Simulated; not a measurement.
# Ge2TbAu2, PBE +U: a self-consistent calculation at fixed positions

Program: an electronic-structure code (development build), plane waves with its own PAW datasets. The cell is a known structure type with other elements put in, then strained and with its atoms displaced. It was generated, and needn't be a real material.

## Input

Lengths are in Å, energies in eV and positions fractional. Keys for the starting density, mixing and convergence are left out.

```yaml
crystal:
  lattice:
    - [-0.024534, 4.217357, 0.066502]
    - [4.245332, -0.024534, -0.013339]
    - [2.125773, 2.019762, -4.802932]
  atoms:
    - { symbol: Ge, position: [0.40011, 0.368121, 0.237378] }
    - { symbol: Ge, position: [0.670269, 0.662761, 0.712584] }
    - { symbol: Tb, position: [0.983201, 0.960179, 0.982634], spin: 6.0 }
    - { symbol: Au, position: [0.724203, 0.312879, 0.465324] }
    - { symbol: Au, position: [0.292689, 0.706006, 0.501636] }
kpoints:
  mp_grid: { grid: [5, 5, 4], shift: [0.0, 0.5, 0.0] }
magnetization:
  spin_polarized: true
scf:
  occupations: { method: fermi_dirac }
hamiltonian:
  pseudopotentials: { kind: paw }
  xc: pbe
  hubbard:
    projectors: all-electron-ortho-atomic
    sites: [{ species: Tb, l: f, u_eff: 4.41 }]
basis:
  ecutwfc: 420
```

## Result

- Free energy: -44830.9732 eV per cell, -8966.1946 eV per atom (its zero depends on the PAW datasets)
- Energy extrapolated to zero smearing: -44830.9491 eV per cell
- Valence electrons: 85
- k-points at the start of the run: 51
- Spin: collinear
- Total spin moment of the cell: about 6.1 μB

Electrons near each atom are the smooth valence density's integral over a sphere (radii in Å: Ge 1.40, Tb 1.40, Au 1.40). The spheres may overlap, only waves up to 11 Å⁻¹ are summed, and the values aren't ionic charges. The spin moments are the program's own, from other spheres that don't overlap.

| Atom | Electrons | Spin moment, μB |
|---|---|---|
| Ge 1 | 13.86 | -0.01 |
| Ge 2 | 13.77 | -0.01 |
| Tb 3 | 16.76 | 6.03 |
| Au 4 | 18.57 | 0.00 |
| Au 5 | 18.49 | 0.00 |

Eigenvalues of the Hubbard occupation matrices (spin up; spin down):

- Tb 3 4f: 1.00 1.00 1.00 1.00 1.00 1.00 1.00; 0.00 0.01 0.01 0.01 0.01 0.02 1.00

Long-wave Fourier components of the smooth valence density, as its integral over the cell times exp(-iG·r), in electrons:

| h k l | d, Å | Re | Im |
|---|---|---|---|
| 0 0 1 | 4.828 | -17.5 | -1.84 |
| 1 0 0 | 3.909 | -6.64 | 4.97 |
| 0 1 1 | 3.895 | 2.43 | 4.11 |
| 0 1 0 | 3.877 | -9.22 | 5.23 |
| 1 0 1 | 3.819 | 6.98 | 4.33 |
| 1 -1 0 | 3.009 | 10.6 | -4.19 |
| 1 1 1 | 2.974 | 5.73 | 2.25 |
| 1 0 -1 | 2.598 | 25.3 | -5.57 |
| 1 -1 -1 | 2.585 | 27.9 | -4.30 |
| 0 1 2 | 2.572 | 19.2 | 6.93 |
| 0 1 -1 | 2.557 | 32.7 | -3.72 |
| 1 1 0 | 2.553 | 25.5 | 2.37 |
| 1 -1 1 | 2.523 | 22.4 | 1.28 |
| 1 0 2 | 2.520 | 14.2 | 3.06 |

This state isn't known to be the ground state. An open f shell has many self-consistent states, and a run often ends in a higher one.
